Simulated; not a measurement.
# SrF2, r2SCAN: a self-consistent calculation at fixed positions

Program: an electronic-structure code (development build), plane waves with its own PAW datasets. The cell matches entry 9009043 of the Crystallography Open Database, at 1.042 times its volume per atom.

## Input

Lengths are in Å, energies in eV and positions fractional. Keys for the starting density, mixing and convergence are left out.

```yaml
crystal:
  lattice:
    - [0.0, 2.93945143, 2.93945143]
    - [2.93945143, 0.0, 2.93945143]
    - [2.93945143, 2.93945143, 0.0]
  atoms:
    - { symbol: Sr, position: [0.0, 0.0, 0.0] }
    - { symbol: F, position: [0.25, 0.25, 0.25] }
    - { symbol: F, position: [0.75, 0.75, 0.75] }
kpoints:
  mp_grid: { grid: [5, 5, 5], shift: [0.0, 0.0, 0.0] }
magnetization:
  spin_polarized: false
scf:
  occupations: { method: gaussian, width: 0.0366 }
  lower_state_search: "off"
hamiltonian:
  pseudopotentials: { kind: paw }
  xc: r2scan
basis:
  ecutwfc: 500
```

## Result

- Free energy: -5181.5313 eV per cell, -1727.1771 eV per atom (its zero depends on the PAW datasets)
- Energy extrapolated to zero smearing: -5181.5313 eV per cell
- Valence electrons: 24
- k-points at the start of the run: 10
- Spin: not polarised

Electrons near each atom are the smooth valence density's integral over a sphere (radii in Å: Sr 1.40, F 0.96). The spheres may overlap, only waves up to 11 Å⁻¹ are summed, and the values aren't ionic charges.

| Atom | Electrons |
|---|---|
| Sr 1 | 8.01 |
| F 2 | 6.74 |
| F 3 | 6.74 |

Long-wave Fourier components of the smooth valence density, as its integral over the cell times exp(-iG·r), in electrons:

| h k l | d, Å | Re | Im |
|---|---|---|---|
| 0 0 1 | 3.394 | 5.35 | 0.00 |
| 0 1 0 | 3.394 | 5.35 | 0.00 |
| 1 0 0 | 3.394 | 5.35 | 0.00 |
| 1 1 1 | 3.394 | 5.35 | 0.00 |
| 0 1 1 | 2.939 | -6.50 | 0.00 |
| 1 0 1 | 2.939 | -6.50 | 0.00 |
| 1 1 0 | 2.939 | -6.50 | 0.00 |
| 0 1 -1 | 2.079 | 10.9 | 0.00 |
| 1 0 -1 | 2.079 | 10.9 | 0.00 |
| 1 1 2 | 2.079 | 10.9 | 0.00 |
| 1 -1 0 | 2.079 | 10.9 | 0.00 |
| 1 2 1 | 2.079 | 10.9 | 0.00 |
| 2 1 1 | 2.079 | 10.9 | 0.00 |
| 0 1 2 | 1.773 | 1.63 | 0.00 |

This state isn't known to be the ground state.
